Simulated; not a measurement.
# C2PtRb2, PBE: a self-consistent calculation at fixed positions

Program: an electronic-structure code (development build), plane waves with its own PAW datasets. The cell is disordered. It was generated, and needn't be a real material.

## Input

Lengths are in Å, energies in eV and positions fractional. Keys for the starting density, mixing and convergence are left out.

```yaml
crystal:
  lattice:
    - [4.988263, 0.052987, 0.618172]
    - [-0.776473, 5.274848, 1.223515]
    - [-0.630379, -0.633536, 4.869391]
  atoms:
    - { symbol: C, position: [0.848327, 0.840895, 0.854055] }
    - { symbol: C, position: [0.483603, 0.598556, 0.290678] }
    - { symbol: Pt, position: [0.136853, 0.634442, 0.615955] }
    - { symbol: Rb, position: [0.436679, 0.144743, 0.688087] }
    - { symbol: Rb, position: [0.948808, 0.307147, 0.163528] }
kpoints:
  mp_grid: { grid: [4, 4, 4], shift: [0.0, 0.0, 0.5] }
magnetization:
  spin_polarized: false
scf:
  occupations: { method: fermi_dirac }
  lower_state_search: "off"
hamiltonian:
  pseudopotentials: { kind: paw }
  xc: pbe
basis:
  ecutwfc: 420
```

## Result

- Free energy: -19549.2515 eV per cell, -3909.8503 eV per atom (its zero depends on the PAW datasets)
- Energy extrapolated to zero smearing: -19549.1735 eV per cell
- Valence electrons: 44
- k-points at the start of the run: 32
- Spin: not polarised

Electrons near each atom are the smooth valence density's integral over a sphere (radii in Å: C 1.06, Pt 1.40, Rb 1.40). The spheres may overlap, only waves up to 11 Å⁻¹ are summed, and the values aren't ionic charges.

| Atom | Electrons |
|---|---|
| C 1 | 3.10 |
| C 2 | 3.06 |
| Pt 3 | 16.73 |
| Rb 4 | 7.51 |
| Rb 5 | 7.51 |

Long-wave Fourier components of the smooth valence density, as its integral over the cell times exp(-iG·r), in electrons:

| h k l | d, Å | Re | Im |
|---|---|---|---|
| 0 1 0 | 5.405 | -9.40 | 4.72 |
| 1 0 0 | 5.000 | 8.55 | -9.34 |
| 0 0 1 | 4.918 | -8.97 | 9.77 |
| 1 -1 0 | 3.875 | -13.0 | 1.02 |
| 0 1 1 | 3.865 | -1.38 | -4.90 |
| 1 0 1 | 3.515 | 7.18 | 10.7 |
| 1 0 -1 | 3.497 | -7.71 | 9.15 |
| 1 1 0 | 3.495 | -1.54 | 10.8 |
| 0 1 -1 | 3.446 | 12.0 | -8.72 |
| 1 -1 -1 | 3.166 | 0.15 | 9.09 |
| 1 1 1 | 2.960 | -15.7 | -14.0 |
| 1 -1 1 | 2.934 | 15.4 | -3.11 |
| 1 1 -1 | 2.750 | 13.1 | -4.37 |
| 0 2 0 | 2.703 | -4.77 | -10.7 |

This state isn't known to be the ground state.
